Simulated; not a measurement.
# CeH2, r2SCAN: a self-consistent calculation at fixed positions

Program: an electronic-structure code (development build), plane waves with its own PAW datasets. The cell is a known structure type with other elements put in, at an estimated volume. It was generated, and needn't be a real material.

## Input

Lengths are in Å, energies in eV and positions fractional. Keys for the starting density, mixing and convergence are left out.

```yaml
crystal:
  lattice:
    - [0.0, 2.67976, 2.67976]
    - [2.67976, 0.0, 2.67976]
    - [2.67976, 2.67976, 0.0]
  atoms:
    - { symbol: Ce, position: [0.0, 0.0, 0.0] }
    - { symbol: H, position: [0.25, 0.25, 0.25] }
    - { symbol: H, position: [0.75, 0.75, 0.75] }
kpoints:
  mp_grid: { grid: [6, 6, 6], shift: [0.0, 0.0, 0.0] }
magnetization:
  spin_polarized: false
scf:
  occupations: { method: gaussian, width: 0.0352 }
  lower_state_search: standard
hamiltonian:
  pseudopotentials: { kind: paw }
  xc: r2scan
basis:
  ecutwfc: 500
```

## Result

- Free energy: -6623.3093 eV per cell, -2207.7698 eV per atom (its zero depends on the PAW datasets)
- Energy extrapolated to zero smearing: -6623.3089 eV per cell
- Valence electrons: 14
- k-points at the start of the run: 16
- Spin: not polarised

Electrons near each atom are the smooth valence density's integral over a sphere (radii in Å: Ce 1.40, H 0.66). The spheres may overlap, only waves up to 11 Å⁻¹ are summed, and the values aren't ionic charges.

| Atom | Electrons |
|---|---|
| Ce 1 | 9.28 |
| H 2 | 0.71 |
| H 3 | 0.71 |

Long-wave Fourier components of the smooth valence density, as its integral over the cell times exp(-iG·r), in electrons:

| h k l | d, Å | Re | Im |
|---|---|---|---|
| 0 0 1 | 3.094 | 4.68 | 0.00 |
| 0 1 0 | 3.094 | 4.68 | 0.00 |
| 1 0 0 | 3.094 | 4.68 | 0.00 |
| 1 1 1 | 3.094 | 4.68 | 0.00 |
| 0 1 1 | 2.680 | 2.32 | 0.00 |
| 1 0 1 | 2.680 | 2.32 | 0.00 |
| 1 1 0 | 2.680 | 2.32 | 0.00 |
| 1 2 1 | 1.895 | 2.08 | 0.00 |
| 2 1 1 | 1.895 | 2.08 | 0.00 |
| 0 1 -1 | 1.895 | 2.08 | 0.00 |
| 1 0 -1 | 1.895 | 2.08 | 0.00 |
| 1 1 2 | 1.895 | 2.08 | 0.00 |
| 1 -1 0 | 1.895 | 2.08 | 0.00 |
| 0 1 2 | 1.616 | 0.17 | 0.00 |

This state isn't known to be the ground state.
